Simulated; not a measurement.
# O6Cr2, PBEsol with spin-orbit coupling: a self-consistent calculation at fixed positions

Program: an electronic-structure code (development build), plane waves with its own PAW datasets. The cell is strained, with displaced atoms. It was generated, and needn't be a real material.

## Input

Lengths are in Å, energies in eV and positions fractional. Keys for the starting density, mixing and convergence are left out.

```yaml
crystal:
  lattice:
    - [2.41329445, 4.33398625, -0.00469938]
    - [2.48205488, -4.37246863, -0.04067549]
    - [0.05441383, -0.02414524, -5.78303253]
  atoms:
    - { symbol: O, position: [0.13975931, 0.4576881, 0.75214216] }
    - { symbol: O, position: [0.46775909, 0.14922449, 0.25182925] }
    - { symbol: Cr, position: [0.90107109, 0.09602001, 0.74744625] }
    - { symbol: Cr, position: [0.10081076, 0.8946004, 0.25220486] }
    - { symbol: O, position: [0.88210362, 0.88223244, 0.0041581] }
    - { symbol: O, position: [0.88798273, 0.89147322, 0.50135859] }
    - { symbol: O, position: [0.65833872, 0.2101117, 0.74415604] }
    - { symbol: O, position: [0.21243341, 0.6583535, 0.25080531] }
kpoints:
  mp_grid: { grid: [4, 4, 3], shift: [0.0, 0.5, 0.5] }
magnetization:
  noncollinear: true
  spin_orbit: true
scf:
  occupations: { method: fermi_dirac }
hamiltonian:
  pseudopotentials: { kind: paw_fr }
  xc: pbesol
basis:
  ecutwfc: 420
```

## Result

- Free energy: -10058.6186 eV per cell, -1257.3273 eV per atom (its zero depends on the PAW datasets)
- Energy extrapolated to zero smearing: -10058.6168 eV per cell
- Valence electrons: 64
- k-points at the start of the run: 24
- Spin: spinor wavefunctions, with every site's spin moment under 0.01 μB

Electrons near each atom are the smooth valence density's integral over a sphere (radii in Å: O 0.95, Cr 1.40). The spheres may overlap, only waves up to 11 Å⁻¹ are summed, and the values aren't ionic charges.

| Atom | Electrons |
|---|---|
| O 1 | 5.65 |
| O 2 | 5.62 |
| Cr 3 | 16.51 |
| Cr 4 | 16.52 |
| O 5 | 5.68 |
| O 6 | 5.70 |
| O 7 | 5.64 |
| O 8 | 5.68 |

Long-wave Fourier components of the smooth valence density, as its integral over the cell times exp(-iG·r), in electrons:

| h k l | d, Å | Re | Im |
|---|---|---|---|
| 0 0 1 | 5.782 | -0.57 | -0.10 |
| 1 -1 0 | 4.353 | 3.01 | -0.04 |
| 0 1 0 | 4.295 | 22.0 | 1.08 |
| 1 0 0 | 4.238 | 22.0 | 1.05 |
| 1 -1 -1 | 3.491 | 24.6 | -0.55 |
| 0 1 1 | 3.482 | 17.3 | -2.99 |
| 1 -1 1 | 3.464 | -24.4 | 0.61 |
| 1 0 1 | 3.438 | -17.6 | 3.97 |
| 0 1 -1 | 3.415 | -18.2 | 3.75 |
| 1 0 -1 | 3.399 | 17.2 | -4.02 |
| 0 0 2 | 2.891 | -26.3 | -0.41 |
| 1 -2 0 | 2.513 | 6.34 | -13.1 |
| 2 -1 0 | 2.479 | 6.32 | 13.7 |
| 1 1 0 | 2.447 | 16.1 | 17.9 |

This state isn't known to be the ground state.
